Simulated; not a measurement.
# AuY, a composed functional: a self-consistent calculation at fixed positions

Program: an electronic-structure code (development build), plane waves with its own PAW datasets. The cell is a known structure type with other elements put in, at an estimated volume. It was generated, and needn't be a real material.

## Input

Lengths are in Å, energies in eV and positions fractional. Keys for the starting density, mixing and convergence are left out.

```yaml
crystal:
  lattice:
    - [3.569878, 0.0, 0.0]
    - [0.0, 3.569878, 0.0]
    - [0.0, 0.0, 3.569878]
  atoms:
    - { symbol: Au, position: [0.0, 0.0, 0.0] }
    - { symbol: "Y", position: [0.5, 0.5, 0.5] }
kpoints:
  mp_grid: { grid: [5, 5, 5], shift: [0.5, 0.5, 0.5] }
magnetization:
  spin_polarized: false
scf:
  occupations: { method: fermi_dirac, width: 0.0452 }
  lower_state_search: "off"
hamiltonian:
  pseudopotentials: { kind: paw }
  xc:
    exchange: { pbe: { weight: 1.0, kappa: 0.729, mu: 0.2161 } }
    correlation: pbe
basis:
  ecutwfc: 420
```

## Result

- Free energy: -16988.1178 eV per cell, -8494.0589 eV per atom (its zero depends on the PAW datasets)
- Energy extrapolated to zero smearing: -16988.1085 eV per cell
- Valence electrons: 30
- k-points at the start of the run: 10
- Spin: not polarised

Electrons near each atom are the smooth valence density's integral over a sphere (radii in Å: Au 1.40, Y 1.40). The spheres may overlap, only waves up to 11 Å⁻¹ are summed, and the values aren't ionic charges.

| Atom | Electrons |
|---|---|
| Au 1 | 17.90 |
| Y 2 | 8.87 |

Long-wave Fourier components of the smooth valence density, as its integral over the cell times exp(-iG·r), in electrons:

| h k l | d, Å | Re | Im |
|---|---|---|---|
| 0 0 1 | 3.570 | 7.18 | 0.00 |
| 0 1 0 | 3.570 | 7.18 | 0.00 |
| 1 0 0 | 3.570 | 7.18 | 0.00 |
| 0 1 1 | 2.524 | 13.9 | 0.00 |
| 0 1 -1 | 2.524 | 13.9 | 0.00 |
| 1 0 1 | 2.524 | 13.9 | 0.00 |
| 1 0 -1 | 2.524 | 13.9 | 0.00 |
| 1 1 0 | 2.524 | 13.9 | 0.00 |
| 1 -1 0 | 2.524 | 13.9 | 0.00 |
| 1 1 1 | 2.061 | 4.23 | 0.00 |
| 1 1 -1 | 2.061 | 4.23 | 0.00 |
| 1 -1 1 | 2.061 | 4.23 | 0.00 |
| 1 -1 -1 | 2.061 | 4.23 | 0.00 |
| 0 0 2 | 1.785 | 7.82 | 0.00 |

This state isn't known to be the ground state.
